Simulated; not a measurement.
# SSi, a composed functional: a self-consistent calculation at fixed positions

Program: an electronic-structure code (development build), plane waves with its own PAW datasets. The cell is a known structure type with other elements put in, at an estimated volume. It was generated, and needn't be a real material.

## Input

Lengths are in Å, energies in eV and positions fractional. Keys for the starting density, mixing and convergence are left out.

```yaml
crystal:
  lattice:
    - [0.0, 2.518792, 2.518792]
    - [2.518792, 0.0, 2.518792]
    - [2.518792, 2.518792, 0.0]
  atoms:
    - { symbol: S, position: [0.5, 0.5, 0.5] }
    - { symbol: Si, position: [0.0, 0.0, 0.0] }
kpoints:
  mp_grid: { grid: [4, 4, 4], shift: [0, 0, 0] }
magnetization:
  spin_polarized: false
scf:
  occupations: { method: methfessel_paxton, width: 0.0219 }
hamiltonian:
  pseudopotentials: { kind: paw }
  xc:
    exchange: pbe
    correlation: pbe
    exx: { coeff: 0.215, omega: 0.32 }
basis:
  ecutwfc: 420
```

## Result

The hybrid ran on the mesh above. Its free energy and density were then corrected to a 6×6×6 mesh, by adding the change that a PBE run showed between the two meshes.

- Free energy: -1538.3626 eV per cell, -769.1813 eV per atom (its zero depends on the PAW datasets)
- Valence electrons: 10
- k-points at the start of the run: 8
- Spin: not polarised

Electrons near each atom are the smooth valence density's integral over a sphere (radii in Å: S 1.32, Si 1.40). The spheres may overlap, only waves up to 11 Å⁻¹ are summed, and the values aren't ionic charges.

| Atom | Electrons |
|---|---|
| S 1 | 5.47 |
| Si 2 | 3.21 |

Long-wave Fourier components of the smooth valence density, as the integral over the cell of the density times exp(-iG·r), in electrons:

| h k l | d, Å | Re | Im |
|---|---|---|---|
| 0 0 1 | 2.909 | -1.54 | 0.00 |
| 0 1 0 | 2.909 | -1.54 | 0.00 |
| 1 0 0 | 2.909 | -1.54 | 0.00 |
| 1 1 1 | 2.909 | -1.54 | 0.00 |
| 0 1 1 | 2.519 | 2.33 | 0.00 |
| 1 0 1 | 2.519 | 2.33 | 0.00 |
| 1 1 0 | 2.519 | 2.33 | 0.00 |
| 0 1 -1 | 1.781 | 0.27 | 0.00 |
| 1 0 -1 | 1.781 | 0.27 | 0.00 |
| 1 1 2 | 1.781 | 0.27 | 0.00 |
| 1 2 1 | 1.781 | 0.27 | 0.00 |
| 1 -1 0 | 1.781 | 0.27 | 0.00 |
| 2 1 1 | 1.781 | 0.27 | 0.00 |
| 0 1 2 | 1.519 | -0.14 | 0.00 |

This state isn't known to be the ground state.
